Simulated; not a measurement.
# Be5Br, PBE: a self-consistent calculation at fixed positions

Program: an electronic-structure code (development build), plane waves with its own PAW datasets. The cell is a known structure type with other elements put in, then strained and with its atoms displaced. It was generated, and needn't be a real material.

## Input

Lengths are in Å, energies in eV and positions fractional. Keys for the starting density, mixing and convergence are left out.

```yaml
crystal:
  lattice:
    - [-0.103015, 3.220065, 3.135576]
    - [3.391197, -0.153395, 3.185956]
    - [3.282106, 3.161354, -0.044304]
  atoms:
    - { symbol: Be, position: [0.627474, 0.623164, 0.635116] }
    - { symbol: Be, position: [0.124266, 0.619313, 0.626047] }
    - { symbol: Be, position: [0.634472, 0.62404, 0.121044] }
    - { symbol: Be, position: [0.649668, 0.130367, 0.592592] }
    - { symbol: Br, position: [0.969109, 0.004796, 0.011101] }
    - { symbol: Be, position: [0.248016, 0.242341, 0.256499] }
kpoints:
  mp_grid: { grid: [5, 5, 5], shift: [0.0, 0.0, 0.0] }
magnetization:
  spin_polarized: false
scf:
  occupations: { method: fermi_dirac }
  lower_state_search: "off"
hamiltonian:
  pseudopotentials: { kind: paw }
  xc: pbe
basis:
  ecutwfc: 420
```

## Result

- Free energy: -3242.3666 eV per cell, -540.3944 eV per atom (its zero depends on the PAW datasets)
- Energy extrapolated to zero smearing: -3242.3424 eV per cell
- Valence electrons: 17
- k-points at the start of the run: 63
- Spin: not polarised

Electrons near each atom are the smooth valence density's integral over a sphere (radii in Å: Be 1.31, Br 1.40). The spheres may overlap, only waves up to 11 Å⁻¹ are summed, and the values aren't ionic charges.

| Atom | Electrons |
|---|---|
| Be 1 | 1.92 |
| Be 2 | 1.85 |
| Be 3 | 1.90 |
| Be 4 | 1.85 |
| Br 5 | 6.17 |
| Be 6 | 1.55 |

Long-wave Fourier components of the smooth valence density, as its integral over the cell times exp(-iG·r), in electrons:

| h k l | d, Å | Re | Im |
|---|---|---|---|
| 0 1 0 | 3.901 | 2.57 | 0.26 |
| 1 0 0 | 3.818 | 2.69 | 1.31 |
| 0 0 1 | 3.739 | 2.44 | 0.06 |
| 1 1 1 | 3.668 | 2.54 | -0.09 |
| 0 1 1 | 3.383 | 2.43 | -0.35 |
| 1 0 1 | 3.261 | 2.53 | 0.41 |
| 1 1 0 | 3.182 | 2.52 | 0.43 |
| 1 -1 0 | 2.426 | 1.98 | 0.38 |
| 1 2 1 | 2.318 | 1.75 | 0.14 |
| 1 0 -1 | 2.317 | 1.67 | 0.35 |
| 0 1 -1 | 2.312 | 1.75 | 0.14 |
| 1 1 2 | 2.277 | 1.66 | 0.10 |
| 2 1 1 | 2.245 | 1.49 | 0.36 |
| 0 2 1 | 2.064 | 1.02 | -0.13 |

This state isn't known to be the ground state.
